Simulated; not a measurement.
# S2Tm2F2, PBE: a self-consistent calculation at fixed positions

Program: an electronic-structure code (development build), plane waves with its own PAW datasets. The cell is a known structure type with other elements put in, then strained and with its atoms displaced. It was generated, and needn't be a real material.

## Input

Lengths are in Å, energies in eV and positions fractional. Keys for the starting density, mixing and convergence are left out.

```yaml
crystal:
  lattice:
    - [3.909779, 0.069902, -0.048174]
    - [-1.894353, 3.386898, 0.092607]
    - [-2.034215, 1.26909, 8.052677]
  atoms:
    - { symbol: S, position: [0.375025, 0.581704, 0.166533] }
    - { symbol: S, position: [0.610878, 0.382333, 0.841136] }
    - { symbol: Tm, position: [0.498792, 0.504761, 0.500732] }
    - { symbol: F, position: [0.183031, 0.834182, 0.504293] }
    - { symbol: F, position: [0.798035, 0.153545, 0.49826] }
    - { symbol: Tm, position: [0.014804, 0.004314, 0.011244] }
kpoints:
  mp_grid: { grid: [5, 5, 3], shift: [0.0, 0.5, 0.0] }
magnetization:
  spin_polarized: false
scf:
  occupations: { method: fermi_dirac }
  lower_state_search: "off"
hamiltonian:
  pseudopotentials: { kind: paw }
  xc: pbe
basis:
  ecutwfc: 420
```

## Result

- Free energy: -29252.8004 eV per cell, -4875.4667 eV per atom (its zero depends on the PAW datasets)
- Energy extrapolated to zero smearing: -29252.4074 eV per cell
- Valence electrons: 72
- k-points at the start of the run: 38
- Spin: not polarised

Electrons near each atom are the smooth valence density's integral over a sphere (radii in Å: S 1.32, Tm 1.40, F 0.96). The spheres may overlap, only waves up to 11 Å⁻¹ are summed, and the values aren't ionic charges.

| Atom | Electrons |
|---|---|
| S 1 | 5.51 |
| S 2 | 5.43 |
| Tm 3 | 20.91 |
| F 4 | 6.78 |
| F 5 | 6.78 |
| Tm 6 | 21.00 |

Long-wave Fourier components of the smooth valence density, as its integral over the cell times exp(-iG·r), in electrons:

| h k l | d, Å | Re | Im |
|---|---|---|---|
| 0 0 1 | 7.999 | -7.98 | -1.43 |
| 0 0 2 | 3.999 | 44.6 | -2.73 |
| 1 0 0 | 3.410 | -0.72 | -1.67 |
| 0 1 0 | 3.365 | 1.13 | -0.30 |
| 1 -1 -1 | 3.328 | 2.19 | -0.20 |
| 0 1 1 | 3.323 | 27.1 | -2.33 |
| 1 0 -1 | 3.314 | 30.0 | -0.40 |
| 1 -1 0 | 3.183 | 26.7 | -0.67 |
| 1 0 1 | 2.986 | 22.3 | -2.81 |
| 1 -1 -2 | 2.972 | 19.9 | 1.77 |
| 0 1 -1 | 2.919 | 20.6 | -0.65 |
| 0 1 2 | 2.840 | 10.2 | -1.54 |
| 1 0 -2 | 2.802 | 8.53 | 1.21 |
| 1 -1 1 | 2.689 | 10.3 | -2.78 |

This state isn't known to be the ground state.
